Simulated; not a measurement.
# Br6Ti2O4Ba2Pb, a composed functional: a self-consistent calculation at fixed positions

Program: an electronic-structure code (development build), plane waves with its own PAW datasets. The cell is a stack of two films. It was generated, and needn't be a real material.

## Input

Lengths are in Å, energies in eV and positions fractional. Keys for the starting density, mixing and convergence are left out.

```yaml
crystal:
  lattice:
    - [6.319579, -0.002681, -0.043274]
    - [3.152987, -6.378961, -0.026286]
    - [-0.06719, 0.007494, 9.765317]
  atoms:
    - { symbol: Br, position: [0.457869, 0.75682, 0.151293] }
    - { symbol: Br, position: [0.741803, 0.756337, 0.444447] }
    - { symbol: Br, position: [0.100766, 0.102281, 0.447118] }
    - { symbol: Br, position: [0.073222, 0.425107, 0.161549] }
    - { symbol: Ti, position: [0.431516, 0.081135, 0.282774] }
    - { symbol: Ti, position: [0.799445, 0.409502, 0.299522] }
    - { symbol: Br, position: [0.412053, 0.421369, 0.43902] }
    - { symbol: Br, position: [0.778785, 0.090719, 0.1585] }
    - { symbol: O, position: [0.35669, 0.509746, 0.695936] }
    - { symbol: O, position: [0.842834, 0.497808, 0.692285] }
    - { symbol: Ba, position: [0.964115, 0.78018, 0.872529] }
    - { symbol: Ba, position: [0.228022, 0.18094, 0.863908] }
    - { symbol: Pb, position: [0.592993, 0.500531, 0.861982] }
    - { symbol: O, position: [0.722403, 0.194167, 0.879755] }
    - { symbol: O, position: [0.447318, 0.798841, 0.856514] }
kpoints:
  mp_grid: { grid: [3, 3, 2], shift: [0.5, 0.5, 0.0] }
magnetization:
  spin_polarized: false
scf:
  occupations: { method: fermi_dirac, width: 0.0186 }
  lower_state_search: "off"
hamiltonian:
  pseudopotentials: { kind: paw }
  xc: { exchange: slater, correlation: pbe }
total_charge: 2
basis:
  ecutwfc: 420
```

## Result

- Free energy: -45919.4007 eV per cell, -3061.2934 eV per atom (its zero depends on the PAW datasets)
- Energy extrapolated to zero smearing: -45919.3882 eV per cell
- Valence electrons: 122
- k-points at the start of the run: 10
- Spin: not polarised

Electrons near each atom are the smooth valence density's integral over a sphere (radii in Å: Br 1.40, Ti 1.40, O 0.95, Ba 1.40, Pb 1.40). The spheres may overlap, only waves up to 11 Å⁻¹ are summed, and the values aren't ionic charges.

| Atom | Electrons |
|---|---|
| Br 1 | 5.96 |
| Br 2 | 5.85 |
| Br 3 | 5.92 |
| Br 4 | 6.13 |
| Ti 5 | 10.55 |
| Ti 6 | 10.71 |
| Br 7 | 5.81 |
| Br 8 | 5.97 |
| O 9 | 5.33 |
| O 10 | 5.29 |
| Ba 11 | 7.25 |
| Ba 12 | 7.28 |
| Pb 13 | 12.46 |
| O 14 | 5.50 |
| O 15 | 5.57 |

Long-wave Fourier components of the smooth valence density, as its integral over the cell times exp(-iG·r), in electrons:

| h k l | d, Å | Re | Im |
|---|---|---|---|
| 0 0 1 | 9.765 | 10.7 | -1.76 |
| 0 1 0 | 6.378 | -14.9 | -9.97 |
| 1 0 0 | 5.664 | -14.4 | 11.2 |
| 1 1 0 | 5.661 | 0.02 | -17.2 |
| 0 1 -1 | 5.343 | 13.9 | 16.6 |
| 0 1 1 | 5.336 | -7.89 | -10.3 |
| 1 1 -1 | 4.925 | 10.9 | -14.8 |
| 1 0 -1 | 4.924 | -5.83 | 4.05 |
| 0 0 2 | 4.882 | -23.1 | 31.9 |
| 1 0 1 | 4.875 | -1.14 | 1.28 |
| 1 1 1 | 4.870 | 4.09 | 13.7 |
| 0 1 -2 | 3.880 | 3.70 | 4.25 |
| 0 1 2 | 3.874 | 12.6 | 8.75 |
| 1 1 -2 | 3.721 | -3.40 | 2.85 |

This state isn't known to be the ground state.
